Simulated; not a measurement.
# S, HSE06: a self-consistent calculation at fixed positions

Program: an electronic-structure code (development build), plane waves with its own PAW datasets. The system is an isolated atom, molecule or cluster in a periodic box.

## Input

Lengths are in Å, energies in eV and positions fractional. Keys for the starting density, mixing and convergence are left out.

```yaml
crystal:
  lattice:
    - [10.773586, 0.0, 0.0]
    - [0.0, 10.773586, 0.0]
    - [0.0, 0.0, 10.773586]
  atoms:
    - { symbol: S, position: [0.5, 0.5, 0.5], spin: 2.0 }
kpoints:
  mp_grid: { grid: [1, 1, 1], shift: [0, 0, 0] }
magnetization:
  spin_polarized: true
scf:
  occupations: { method: gaussian, width: 0.034 }
hamiltonian:
  pseudopotentials: { kind: paw }
  xc: hse06
basis:
  ecutwfc: 420
```

## Result

- Free energy: -899.6623 eV per cell, -899.6623 eV per atom (its zero depends on the PAW datasets)
- Valence electrons: 6
- Spin: collinear
- Total spin moment of the cell: about 2.0 μB

Electrons near each atom are the smooth valence density's integral over a sphere (radii in Å: S 1.32). The spheres may overlap, only waves up to 11 Å⁻¹ are summed, and the values aren't ionic charges. The spin moments are the program's own, from other spheres that don't overlap.

| Atom | Electrons | Spin moment, μB |
|---|---|---|
| S 1 | 4.72 | 2.00 |

Long-wave Fourier components of the smooth valence density, as its integral over the cell times exp(-iG·r), in electrons:

| h k l | d, Å | Re | Im |
|---|---|---|---|
| 0 0 1 | 10.774 | -5.59 | 0.00 |
| 0 1 0 | 10.774 | -5.58 | 0.00 |
| 1 0 0 | 10.774 | -5.60 | 0.00 |
| 0 1 1 | 7.618 | 5.26 | 0.00 |
| 0 1 -1 | 7.618 | 5.14 | 0.00 |
| 1 0 1 | 7.618 | 5.26 | 0.00 |
| 1 0 -1 | 7.618 | 5.17 | 0.00 |
| 1 1 0 | 7.618 | 5.16 | 0.00 |
| 1 -1 0 | 7.618 | 5.26 | 0.00 |
| 1 1 1 | 6.220 | -4.91 | 0.00 |
| 1 1 -1 | 6.220 | -4.71 | 0.00 |
| 1 -1 1 | 6.220 | -4.89 | 0.00 |
| 1 -1 -1 | 6.220 | -4.93 | 0.00 |
| 0 0 2 | 5.387 | 4.54 | 0.00 |

This state isn't known to be the ground state.
